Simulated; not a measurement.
# Se2Zr6Fe, r2SCAN: a self-consistent calculation at fixed positions

Program: an electronic-structure code (development build), plane waves with its own PAW datasets. The cell is a known structure type with other elements put in, then strained and with its atoms displaced. It was generated, and needn't be a real material.

## Input

Lengths are in Å, energies in eV and positions fractional. Keys for the starting density, mixing and convergence are left out.

```yaml
crystal:
  lattice:
    - [7.608516, 0.011876, -0.041896]
    - [-3.793973, 6.62873, 0.015141]
    - [-0.019599, -0.003137, 3.575347]
  atoms:
    - { symbol: Se, position: [0.333213, 0.675839, 0.483034] }
    - { symbol: Se, position: [0.674643, 0.332274, 0.494644] }
    - { symbol: Zr, position: [0.604765, 0.009303, 0.996652] }
    - { symbol: Zr, position: [0.403413, 0.403066, 0.005658] }
    - { symbol: Zr, position: [0.003348, 0.597757, 0.987465] }
    - { symbol: Zr, position: [0.24464, 0.99323, 0.488838] }
    - { symbol: Zr, position: [0.757489, 0.760328, 0.494126] }
    - { symbol: Zr, position: [0.004884, 0.243969, 0.49651] }
    - { symbol: Fe, position: [0.000973, 0.999793, 0.017764] }
kpoints:
  mp_grid: { grid: [3, 3, 5], shift: [0.5, 0.5, 0.5] }
magnetization:
  spin_polarized: false
scf:
  occupations: { method: fermi_dirac }
  lower_state_search: "off"
hamiltonian:
  pseudopotentials: { kind: paw }
  xc: r2scan
basis:
  ecutwfc: 500
```

## Result

- Free energy: -40618.3690 eV per cell, -4513.1521 eV per atom (its zero depends on the PAW datasets)
- Energy extrapolated to zero smearing: -40618.2544 eV per cell
- Valence electrons: 120
- k-points at the start of the run: 23
- Spin: not polarised

Electrons near each atom are the smooth valence density's integral over a sphere (radii in Å: Se 1.40, Zr 1.40, Fe 1.40). The spheres may overlap, only waves up to 11 Å⁻¹ are summed, and the values aren't ionic charges.

| Atom | Electrons |
|---|---|
| Se 1 | 15.24 |
| Se 2 | 15.23 |
| Zr 3 | 9.98 |
| Zr 4 | 9.94 |
| Zr 5 | 9.97 |
| Zr 6 | 10.15 |
| Zr 7 | 10.14 |
| Zr 8 | 10.16 |
| Fe 9 | 16.14 |

Long-wave Fourier components of the smooth valence density, as its integral over the cell times exp(-iG·r), in electrons:

| h k l | d, Å | Re | Im |
|---|---|---|---|
| 0 1 0 | 6.635 | 6.00 | 0.23 |
| 1 0 0 | 6.609 | 5.87 | 0.14 |
| 1 -1 0 | 6.591 | 3.13 | 0.07 |
| 1 1 0 | 3.829 | 21.7 | 0.92 |
| 1 -2 0 | 3.819 | 20.4 | 1.48 |
| 2 -1 0 | 3.804 | 20.8 | -1.37 |
| 0 0 1 | 3.575 | -11.3 | -3.57 |
| 0 2 0 | 3.317 | 3.70 | 0.80 |
| 2 0 0 | 3.304 | 3.44 | -0.23 |
| 2 -2 0 | 3.296 | 7.72 | 1.01 |
| 1 0 -1 | 3.158 | 13.0 | 0.10 |
| 1 -1 -1 | 3.154 | 12.8 | 1.35 |
| 0 1 -1 | 3.150 | 11.0 | 0.36 |
| 0 1 1 | 3.145 | 11.9 | -1.95 |

This state isn't known to be the ground state.
